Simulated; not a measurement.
# BrI2NLi6, PBE: a self-consistent calculation at fixed positions

Program: an electronic-structure code (development build), plane waves with its own PAW datasets. The cell matches entry 4004106 of the Crystallography Open Database, at 1.040 times its volume per atom.

## Input

Lengths are in Å, energies in eV and positions fractional. Keys for the starting density, mixing and convergence are left out.

```yaml
crystal:
  lattice:
    - [0.0, 4.691825, 4.691825]
    - [4.691825, 0.0, 4.691825]
    - [4.691825, 4.691825, 0.0]
  atoms:
    - { symbol: Br, position: [0.0, 0.0, 0.0] }
    - { symbol: I, position: [0.75, 0.75, 0.75] }
    - { symbol: I, position: [0.25, 0.25, 0.25] }
    - { symbol: "N", position: [0.5, 0.5, 0.5] }
    - { symbol: Li, position: [0.6834, 0.3166, 0.6834] }
    - { symbol: Li, position: [0.6834, 0.3166, 0.3166] }
    - { symbol: Li, position: [0.3166, 0.6834, 0.3166] }
    - { symbol: Li, position: [0.3166, 0.6834, 0.6834] }
    - { symbol: Li, position: [0.6834, 0.6834, 0.3166] }
    - { symbol: Li, position: [0.3166, 0.3166, 0.6834] }
kpoints:
  mp_grid: { grid: [4, 4, 4], shift: [0.0, 0.0, 0.0] }
magnetization:
  spin_polarized: false
scf:
  occupations: { method: fermi_dirac }
  lower_state_search: "off"
hamiltonian:
  pseudopotentials: { kind: paw }
  xc: pbe
basis:
  ecutwfc: 420
```

## Result

- Free energy: -19429.3681 eV per cell, -1942.9368 eV per atom (its zero depends on the PAW datasets)
- Energy extrapolated to zero smearing: -19429.3681 eV per cell
- Valence electrons: 64
- k-points at the start of the run: 8
- Spin: not polarised

Electrons near each atom are the smooth valence density's integral over a sphere (radii in Å: Br 1.40, I 1.40, N 1.02, Li 1.40). The spheres may overlap, only waves up to 11 Å⁻¹ are summed, and the values aren't ionic charges.

| Atom | Electrons |
|---|---|
| Br 1 | 6.07 |
| I 2 | 15.09 |
| I 3 | 15.09 |
| N 4 | 5.12 |
| Li 5 | 3.40 |
| Li 6 | 3.40 |
| Li 7 | 3.40 |
| Li 8 | 3.40 |
| Li 9 | 3.40 |
| Li 10 | 3.40 |

Long-wave Fourier components of the smooth valence density, as its integral over the cell times exp(-iG·r), in electrons:

| h k l | d, Å | Re | Im |
|---|---|---|---|
| 0 0 1 | 5.418 | -5.31 | 0.00 |
| 0 1 0 | 5.418 | -5.31 | 0.00 |
| 1 0 0 | 5.418 | -5.31 | 0.00 |
| 1 1 1 | 5.418 | -5.31 | 0.00 |
| 0 1 1 | 4.692 | -11.2 | 0.00 |
| 1 0 1 | 4.692 | -11.2 | 0.00 |
| 1 1 0 | 4.692 | -11.2 | 0.00 |
| 0 1 -1 | 3.318 | 28.3 | 0.00 |
| 1 0 -1 | 3.318 | 28.3 | 0.00 |
| 1 1 2 | 3.318 | 28.3 | 0.00 |
| 1 2 1 | 3.318 | 28.3 | 0.00 |
| 1 -1 0 | 3.318 | 28.3 | 0.00 |
| 2 1 1 | 3.318 | 28.3 | 0.00 |
| 0 1 2 | 2.829 | -0.53 | 0.00 |

This state isn't known to be the ground state.
